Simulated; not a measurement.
# MgN2Be2, PBE: a self-consistent calculation at fixed positions

Program: an electronic-structure code (development build), plane waves with its own PAW datasets. The cell is disordered. It was generated, and needn't be a real material.

## Input

Lengths are in Å, energies in eV and positions fractional. Keys for the starting density, mixing and convergence are left out.

```yaml
crystal:
  lattice:
    - [3.393209, 0.646951, 0.157043]
    - [0.03286, 3.986446, 0.870858]
    - [0.081066, 0.551133, 3.291969]
  atoms:
    - { symbol: Mg, position: [0.427574, 0.50254, 0.035597] }
    - { symbol: "N", position: [0.978584, 0.757347, 0.559089] }
    - { symbol: "N", position: [0.912412, 0.397788, 0.450409] }
    - { symbol: Be, position: [0.021165, 0.11844, 0.025579] }
    - { symbol: Be, position: [0.573387, 0.071981, 0.712611] }
kpoints:
  mp_grid: { grid: [5, 5, 6], shift: [0.5, 0.0, 0.0] }
magnetization:
  spin_polarized: false
scf:
  occupations: { method: gaussian, width: 0.1819 }
  lower_state_search: "off"
hamiltonian:
  pseudopotentials: { kind: paw }
  xc: pbe
basis:
  ecutwfc: 420
```

## Result

- Free energy: -2874.5062 eV per cell, -574.9012 eV per atom (its zero depends on the PAW datasets)
- Energy extrapolated to zero smearing: -2874.5023 eV per cell
- Valence electrons: 24
- k-points at the start of the run: 76
- Spin: not polarised

Electrons near each atom are the smooth valence density's integral over a sphere (radii in Å: Mg 1.40, N 1.02, Be 1.31). The spheres may overlap, only waves up to 11 Å⁻¹ are summed, and the values aren't ionic charges.

| Atom | Electrons |
|---|---|
| Mg 1 | 9.68 |
| N 2 | 4.80 |
| N 3 | 4.88 |
| Be 4 | 2.61 |
| Be 5 | 2.58 |

Long-wave Fourier components of the smooth valence density, as the integral over the cell of the density times exp(-iG·r), in electrons:

| h k l | d, Å | Re | Im |
|---|---|---|---|
| 0 1 0 | 3.728 | -9.09 | 0.65 |
| 1 0 0 | 3.386 | -0.05 | -0.76 |
| 0 0 1 | 3.098 | 1.19 | -0.89 |
| 0 1 1 | 2.967 | -5.79 | 1.41 |
| 1 1 0 | 2.762 | 4.74 | 3.13 |
| 1 1 1 | 2.443 | 5.37 | 1.08 |
| 1 0 1 | 2.318 | -10.1 | -3.12 |
| 1 -1 0 | 2.312 | 3.41 | 0.67 |
| 1 0 -1 | 2.255 | -9.17 | -5.53 |
| 1 -1 -1 | 2.067 | 5.35 | 4.70 |
| 0 1 -1 | 2.047 | -3.00 | -2.69 |
| 0 2 1 | 1.935 | 7.54 | -4.67 |
| 0 2 0 | 1.864 | 4.12 | 1.78 |
| 1 2 1 | 1.848 | -2.50 | -3.38 |

This state isn't known to be the ground state.
